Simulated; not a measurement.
# LaAlO3, BLYP: a self-consistent calculation at fixed positions

Program: an electronic-structure code (development build), plane waves with its own PAW datasets. The cell is strained, with displaced atoms. It was generated, and needn't be a real material.

## Input

Lengths are in Å, energies in eV and positions fractional. Keys for the starting density, mixing and convergence are left out.

```yaml
crystal:
  lattice:
    - [3.842803, -0.107066, -0.111749]
    - [-0.107066, 3.694319, -0.020545]
    - [-0.111749, -0.020545, 3.90145]
  atoms:
    - { symbol: La, position: [0.019438, 0.991218, 0.980967] }
    - { symbol: Al, position: [0.519437, 0.513997, 0.476607] }
    - { symbol: O, position: [0.500398, 0.49238, 0.958618] }
    - { symbol: O, position: [0.00274, 0.489531, 0.49989] }
    - { symbol: O, position: [0.515639, 0.015213, 0.47051] }
kpoints:
  mp_grid: { grid: [5, 5, 5], shift: [0.0, 0.0, 0.5] }
magnetization:
  spin_polarized: false
scf:
  occupations: { method: fermi_dirac }
  lower_state_search: "off"
hamiltonian:
  pseudopotentials: { kind: paw }
  xc: blyp
basis:
  ecutwfc: 420
```

## Result

- Free energy: -8526.6404 eV per cell, -1705.3281 eV per atom (its zero depends on the PAW datasets)
- Energy extrapolated to zero smearing: -8526.6404 eV per cell
- Valence electrons: 32
- k-points at the start of the run: 63
- Spin: not polarised

Electrons near each atom are the smooth valence density's integral over a sphere (radii in Å: La 1.40, Al 1.40, O 0.95). The spheres may overlap, only waves up to 11 Å⁻¹ are summed, and the values aren't ionic charges.

| Atom | Electrons |
|---|---|
| La 1 | 8.18 |
| Al 2 | 3.96 |
| O 3 | 5.81 |
| O 4 | 5.81 |
| O 5 | 5.85 |

Long-wave Fourier components of the smooth valence density, as the integral over the cell of the density times exp(-iG·r), in electrons:

| h k l | d, Å | Re | Im |
|---|---|---|---|
| 0 0 1 | 3.896 | -0.57 | 0.92 |
| 1 0 0 | 3.833 | -0.49 | -0.13 |
| 0 1 0 | 3.690 | -0.55 | -0.68 |
| 1 0 -1 | 2.816 | -0.59 | -0.97 |
| 1 -1 0 | 2.738 | -0.65 | -0.48 |
| 0 1 -1 | 2.697 | -0.43 | 2.09 |
| 0 1 1 | 2.662 | -0.58 | -0.82 |
| 1 0 1 | 2.656 | -0.60 | -0.65 |
| 1 1 0 | 2.585 | -0.80 | 0.52 |
| 1 -1 -1 | 2.274 | 12.8 | -2.73 |
| 1 -1 1 | 2.207 | 12.4 | 0.99 |
| 1 1 -1 | 2.204 | 12.2 | -2.24 |
| 1 1 1 | 2.108 | 11.5 | 1.24 |
| 0 0 2 | 1.948 | 9.47 | 2.83 |

This state isn't known to be the ground state.
